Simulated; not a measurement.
# O6Ti2Ni2, r2SCAN +U: a self-consistent calculation at fixed positions

Program: an electronic-structure code (development build), plane waves with its own PAW datasets. The cell matches entry 1535271 of the Crystallography Open Database, at 0.982 times its volume per atom.

## Input

Lengths are in Å, energies in eV and positions fractional. Keys for the starting density, mixing and convergence are left out.

```yaml
crystal:
  lattice:
    - [5.4094813, 0.0, 0.0]
    - [3.09346202, 4.4376729, 0.0]
    - [3.09346202, 1.61447624, 4.13357717]
  atoms:
    - { symbol: O, position: [0.53, 0.925, 0.215] }
    - { symbol: O, position: [0.215, 0.53, 0.925] }
    - { symbol: O, position: [0.925, 0.215, 0.53] }
    - { symbol: O, position: [0.47, 0.075, 0.785] }
    - { symbol: O, position: [0.785, 0.47, 0.075] }
    - { symbol: O, position: [0.075, 0.785, 0.47] }
    - { symbol: Ti, position: [0.142, 0.142, 0.142] }
    - { symbol: Ti, position: [0.858, 0.858, 0.858] }
    - { symbol: Ni, position: [0.352, 0.352, 0.352] }
    - { symbol: Ni, position: [0.648, 0.648, 0.648] }
  symmetry: { detect: false, time_reversal: true }
kpoints:
  mp_grid: { grid: [4, 4, 4], shift: [0.0, 0.0, 0.0] }
magnetization:
  spin_polarized: true
scf:
  occupations: { method: fermi_dirac }
  lower_state_search: "off"
hamiltonian:
  pseudopotentials: { kind: paw }
  xc: r2scan
  hubbard:
    projectors: all-electron-ortho-atomic
    sites:
      - { species: Ni, l: d, u_eff: 3.46 }
      - { species: Ti, l: d, u_eff: 2.24 }
basis:
  ecutwfc: 500
```

## Result

- Free energy: -20108.5139 eV per cell, -2010.8514 eV per atom (its zero depends on the PAW datasets)
- Energy extrapolated to zero smearing: -20108.5139 eV per cell
- Valence electrons: 96
- k-points at the start of the run: 36
- Spin: collinear
- Total spin moment of the cell: about 0.0 μB

Electrons near each atom are the smooth valence density's integral over a sphere (radii in Å: O 0.95, Ti 1.40, Ni 1.38). The spheres may overlap, only waves up to 11 Å⁻¹ are summed, and the values aren't ionic charges. The spin moments are the program's own, from other spheres that don't overlap.

| Atom | Electrons | Spin moment, μB |
|---|---|---|
| O 1 | 5.89 | 0.00 |
| O 2 | 5.89 | 0.00 |
| O 3 | 5.89 | 0.00 |
| O 4 | 5.89 | 0.00 |
| O 5 | 5.89 | 0.00 |
| O 6 | 5.89 | 0.00 |
| Ti 7 | 13.50 | 0.00 |
| Ti 8 | 13.50 | 0.00 |
| Ni 9 | 17.00 | -1.73 |
| Ni 10 | 17.00 | 1.73 |

Long-wave Fourier components of the smooth valence density, as its integral over the cell times exp(-iG·r), in electrons:

| h k l | d, Å | Re | Im |
|---|---|---|---|
| 1 1 1 | 4.573 | -3.02 | 0.00 |
| 0 0 1 | 4.134 | -5.80 | 0.00 |
| 1 0 0 | 4.134 | -5.80 | 0.00 |
| 0 1 0 | 4.134 | -5.80 | 0.00 |
| 1 1 0 | 3.664 | -15.3 | 0.00 |
| 0 1 1 | 3.664 | -15.3 | 0.00 |
| 1 0 1 | 3.664 | -15.3 | 0.00 |
| 1 1 2 | 2.690 | -31.3 | 0.00 |
| 2 1 1 | 2.690 | -31.3 | 0.00 |
| 1 2 1 | 2.690 | -31.3 | 0.00 |
| 1 0 -1 | 2.503 | 25.2 | 0.00 |
| 0 1 -1 | 2.503 | 25.2 | 0.00 |
| 1 -1 0 | 2.503 | 25.2 | 0.00 |
| 2 1 2 | 2.318 | 0.12 | 0.00 |

This state isn't known to be the ground state.
